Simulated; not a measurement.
# LiMg2Os, r2SCAN: a self-consistent calculation at fixed positions

Program: an electronic-structure code (development build), plane waves with its own PAW datasets. The cell is a known structure type with other elements put in, then strained and with its atoms displaced. It was generated, and needn't be a real material.

## Input

Lengths are in Å, energies in eV and positions fractional. Keys for the starting density, mixing and convergence are left out.

```yaml
crystal:
  lattice:
    - [0.039874, 3.163461, 3.061358]
    - [3.259386, -0.057658, 3.15889]
    - [3.185952, 3.187561, 0.015775]
  atoms:
    - { symbol: Li, position: [0.523254, 0.476452, 0.406435] }
    - { symbol: Mg, position: [0.229763, 0.330107, 0.204044] }
    - { symbol: Mg, position: [0.759676, 0.805407, 0.659122] }
    - { symbol: Os, position: [0.011381, 0.967195, 0.036422] }
kpoints:
  mp_grid: { grid: [5, 5, 5], shift: [0.0, 0.0, 0.5] }
magnetization:
  spin_polarized: false
scf:
  occupations: { method: fermi_dirac, width: 0.0537 }
  lower_state_search: "off"
hamiltonian:
  pseudopotentials: { kind: paw }
  xc: r2scan
basis:
  ecutwfc: 500
```

## Result

- Free energy: -15453.3881 eV per cell, -3863.3470 eV per atom (its zero depends on the PAW datasets)
- Energy extrapolated to zero smearing: -15453.3771 eV per cell
- Valence electrons: 39
- k-points at the start of the run: 63
- Spin: not polarised

Electrons near each atom are the smooth valence density's integral over a sphere (radii in Å: Li 1.40, Mg 1.40, Os 1.40). The spheres may overlap, only waves up to 11 Å⁻¹ are summed, and the values aren't ionic charges.

| Atom | Electrons |
|---|---|
| Li 1 | 2.96 |
| Mg 2 | 9.32 |
| Mg 3 | 9.45 |
| Os 4 | 14.94 |

Long-wave Fourier components of the smooth valence density, as its integral over the cell times exp(-iG·r), in electrons:

| h k l | d, Å | Re | Im |
|---|---|---|---|
| 0 1 0 | 3.748 | 7.71 | 2.56 |
| 1 1 1 | 3.658 | 11.1 | -2.19 |
| 0 0 1 | 3.633 | 6.86 | -4.69 |
| 1 0 0 | 3.595 | 10.2 | -0.43 |
| 1 0 1 | 3.203 | -2.01 | -8.71 |
| 0 1 1 | 3.201 | -3.09 | 1.01 |
| 1 1 0 | 3.100 | -2.05 | 6.86 |
| 1 -1 0 | 2.276 | 18.5 | 3.20 |
| 1 2 1 | 2.268 | 18.6 | -2.81 |
| 0 1 -1 | 2.257 | 15.1 | -7.31 |
| 1 1 2 | 2.253 | 17.1 | 4.79 |
| 2 1 1 | 2.200 | 19.6 | 0.51 |
| 1 0 -1 | 2.188 | 17.9 | -4.62 |
| 0 2 1 | 1.954 | 6.82 | -1.61 |

This state isn't known to be the ground state.
